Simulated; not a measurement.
# ErSb, r2SCAN: a self-consistent calculation at fixed positions

Program: an electronic-structure code (development build), plane waves with its own PAW datasets. The cell is a known structure type with other elements put in, at an estimated volume. It was generated, and needn't be a real material.

## Input

Lengths are in Å, energies in eV and positions fractional. Keys for the starting density, mixing and convergence are left out.

```yaml
crystal:
  lattice:
    - [0.0, 3.076677, 3.076677]
    - [3.076677, 0.0, 3.076677]
    - [3.076677, 3.076677, 0.0]
  atoms:
    - { symbol: Er, position: [0.5, 0.5, 0.5] }
    - { symbol: Sb, position: [0.0, 0.0, 0.0] }
kpoints:
  mp_grid: { grid: [5, 5, 5], shift: [0.0, 0.0, 0.0] }
magnetization:
  spin_polarized: false
scf:
  occupations: { method: methfessel_paxton, width: 0.0251 }
  lower_state_search: "off"
hamiltonian:
  pseudopotentials: { kind: paw }
  xc: r2scan
basis:
  ecutwfc: 500
```

## Result

- Free energy: -18597.7757 eV per cell, -9298.8879 eV per atom (its zero depends on the PAW datasets)
- Energy extrapolated to zero smearing: -18597.7754 eV per cell
- Valence electrons: 37
- k-points at the start of the run: 10
- Spin: not polarised

Electrons near each atom are the smooth valence density's integral over a sphere (radii in Å: Er 1.40, Sb 1.40). The spheres may overlap, only waves up to 11 Å⁻¹ are summed, and the values aren't ionic charges.

| Atom | Electrons |
|---|---|
| Er 1 | 19.95 |
| Sb 2 | 13.32 |

Long-wave Fourier components of the smooth valence density, as its integral over the cell times exp(-iG·r), in electrons:

| h k l | d, Å | Re | Im |
|---|---|---|---|
| 0 0 1 | 3.553 | -5.81 | 0.00 |
| 0 1 0 | 3.553 | -5.81 | 0.00 |
| 1 0 0 | 3.553 | -5.81 | 0.00 |
| 1 1 1 | 3.553 | -5.81 | 0.00 |
| 0 1 1 | 3.077 | 23.8 | 0.00 |
| 1 0 1 | 3.077 | 23.8 | 0.00 |
| 1 1 0 | 3.077 | 23.8 | 0.00 |
| 1 2 1 | 2.175 | 17.6 | 0.00 |
| 2 1 1 | 2.175 | 17.6 | 0.00 |
| 0 1 -1 | 2.175 | 17.6 | 0.00 |
| 1 0 -1 | 2.175 | 17.6 | 0.00 |
| 1 1 2 | 2.175 | 17.6 | 0.00 |
| 1 -1 0 | 2.175 | 17.6 | 0.00 |
| 0 1 2 | 1.855 | -4.14 | 0.00 |

A later search on this cell and these settings reached a state 29 meV per atom lower, so the state above isn't the ground state.
